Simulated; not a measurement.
# Pt3Sn, r2SCAN: a self-consistent calculation at fixed positions

Program: an electronic-structure code (development build), plane waves with its own PAW datasets. The cell is a known structure type with other elements put in, then strained and with its atoms displaced. It was generated, and needn't be a real material.

## Input

Lengths are in Å, energies in eV and positions fractional. Keys for the starting density, mixing and convergence are left out.

```yaml
crystal:
  lattice:
    - [3.944733, -0.023917, -0.18107]
    - [-0.023917, 4.035186, 0.096151]
    - [-0.18107, 0.096151, 3.932945]
  atoms:
    - { symbol: Pt, position: [0.486882, 0.536503, 0.943679] }
    - { symbol: Pt, position: [0.966117, 0.492808, 0.591821] }
    - { symbol: Pt, position: [0.4935, 0.909496, 0.488701] }
    - { symbol: Sn, position: [0.072513, 0.962247, 0.066248] }
kpoints:
  mp_grid: { grid: [5, 5, 5], shift: [0.0, 0.5, 0.5] }
magnetization:
  spin_polarized: false
scf:
  occupations: { method: gaussian, width: 0.0127 }
  lower_state_search: "off"
hamiltonian:
  pseudopotentials: { kind: paw }
  xc: r2scan
basis:
  ecutwfc: 500
```

## Result

- Free energy: -43646.0029 eV per cell, -10911.5007 eV per atom (its zero depends on the PAW datasets)
- Energy extrapolated to zero smearing: -43646.0029 eV per cell
- Valence electrons: 68
- k-points at the start of the run: 63
- Spin: not polarised

Electrons near each atom are the smooth valence density's integral over a sphere (radii in Å: Pt 1.40, Sn 1.40). The spheres may overlap, only waves up to 11 Å⁻¹ are summed, and the values aren't ionic charges.

| Atom | Electrons |
|---|---|
| Pt 1 | 17.71 |
| Pt 2 | 17.48 |
| Pt 3 | 17.69 |
| Sn 4 | 12.80 |

Long-wave Fourier components of the smooth valence density, as its integral over the cell times exp(-iG·r), in electrons:

| h k l | d, Å | Re | Im |
|---|---|---|---|
| 0 1 0 | 4.032 | -5.50 | 12.1 |
| 1 0 0 | 3.932 | -4.69 | -3.23 |
| 0 0 1 | 3.917 | -2.90 | 6.87 |
| 1 0 -1 | 2.911 | 0.85 | -5.37 |
| 0 1 1 | 2.879 | -2.07 | -14.3 |
| 1 -1 0 | 2.827 | -3.38 | 1.69 |
| 1 1 0 | 2.803 | -0.67 | -11.6 |
| 0 1 -1 | 2.745 | -3.08 | 11.2 |
| 1 0 1 | 2.656 | -3.50 | -5.05 |
| 1 -1 -1 | 2.408 | 28.1 | -1.14 |
| 1 1 -1 | 2.315 | 25.6 | 7.47 |
| 1 1 1 | 2.245 | 25.7 | 0.46 |
| 1 -1 1 | 2.192 | 21.9 | -6.82 |
| 0 2 0 | 2.016 | 19.6 | 6.00 |

This state isn't known to be the ground state.
